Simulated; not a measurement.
# Ru2Zn6, PBE: a self-consistent calculation at fixed positions

Program: an electronic-structure code (development build), plane waves with its own PAW datasets. The cell is strained, with displaced atoms. It was generated, and needn't be a real material.

## Input

Lengths are in Å, energies in eV and positions fractional. Keys for the starting density, mixing and convergence are left out.

```yaml
crystal:
  lattice:
    - [0.0372, 3.652072, -0.003172]
    - [3.674361, 0.0372, -0.117681]
    - [2.09856, 1.85118, -7.795687]
  atoms:
    - { symbol: Ru, position: [0.140732, 0.113653, 0.758198] }
    - { symbol: Ru, position: [0.880966, 0.850205, 0.239051] }
    - { symbol: Zn, position: [0.503074, 0.981759, 0.997442] }
    - { symbol: Zn, position: [0.005878, 0.528916, 0.994477] }
    - { symbol: Zn, position: [0.747195, 0.255111, 0.502864] }
    - { symbol: Zn, position: [0.299622, 0.764154, 0.49482] }
    - { symbol: Zn, position: [0.639065, 0.625802, 0.743091] }
    - { symbol: Zn, position: [0.352428, 0.391755, 0.252541] }
kpoints:
  mp_grid: { grid: [5, 5, 3], shift: [0.0, 0.5, 0.0] }
magnetization:
  spin_polarized: false
scf:
  occupations: { method: fermi_dirac, width: 0.018 }
  lower_state_search: "off"
hamiltonian:
  pseudopotentials: { kind: paw }
  xc: pbe
basis:
  ecutwfc: 420
```

## Result

- Free energy: -31671.6871 eV per cell, -3958.9609 eV per atom (its zero depends on the PAW datasets)
- Energy extrapolated to zero smearing: -31671.6841 eV per cell
- Valence electrons: 104
- k-points at the start of the run: 38
- Spin: not polarised

Electrons near each atom are the smooth valence density's integral over a sphere (radii in Å: Ru 1.40, Zn 1.40). The spheres may overlap, only waves up to 11 Å⁻¹ are summed, and the values aren't ionic charges.

| Atom | Electrons |
|---|---|
| Ru 1 | 15.36 |
| Ru 2 | 15.33 |
| Zn 3 | 11.76 |
| Zn 4 | 11.80 |
| Zn 5 | 11.70 |
| Zn 6 | 11.67 |
| Zn 7 | 11.73 |
| Zn 8 | 11.76 |

Long-wave Fourier components of the smooth valence density, as the integral over the cell of the density times exp(-iG·r), in electrons:

| h k l | d, Å | Re | Im |
|---|---|---|---|
| 0 0 1 | 7.723 | 1.08 | 0.41 |
| 0 0 2 | 3.862 | -4.30 | 0.32 |
| 0 1 1 | 3.621 | 5.35 | 5.24 |
| 1 0 1 | 3.554 | 5.62 | -1.95 |
| 1 0 0 | 3.553 | 0.84 | -1.07 |
| 0 1 0 | 3.519 | 1.93 | 5.14 |
| 0 1 2 | 3.081 | 1.47 | 0.33 |
| 1 0 2 | 2.980 | -2.13 | 1.62 |
| 1 0 -1 | 2.978 | 3.43 | 0.40 |
| 0 1 -1 | 2.902 | -2.24 | 0.48 |
| 1 1 1 | 2.615 | 1.76 | 4.31 |
| 0 0 3 | 2.575 | -1.64 | 0.81 |
| 1 -1 0 | 2.562 | 0.83 | -0.52 |
| 1 1 2 | 2.511 | 2.86 | -2.52 |

This state isn't known to be the ground state.
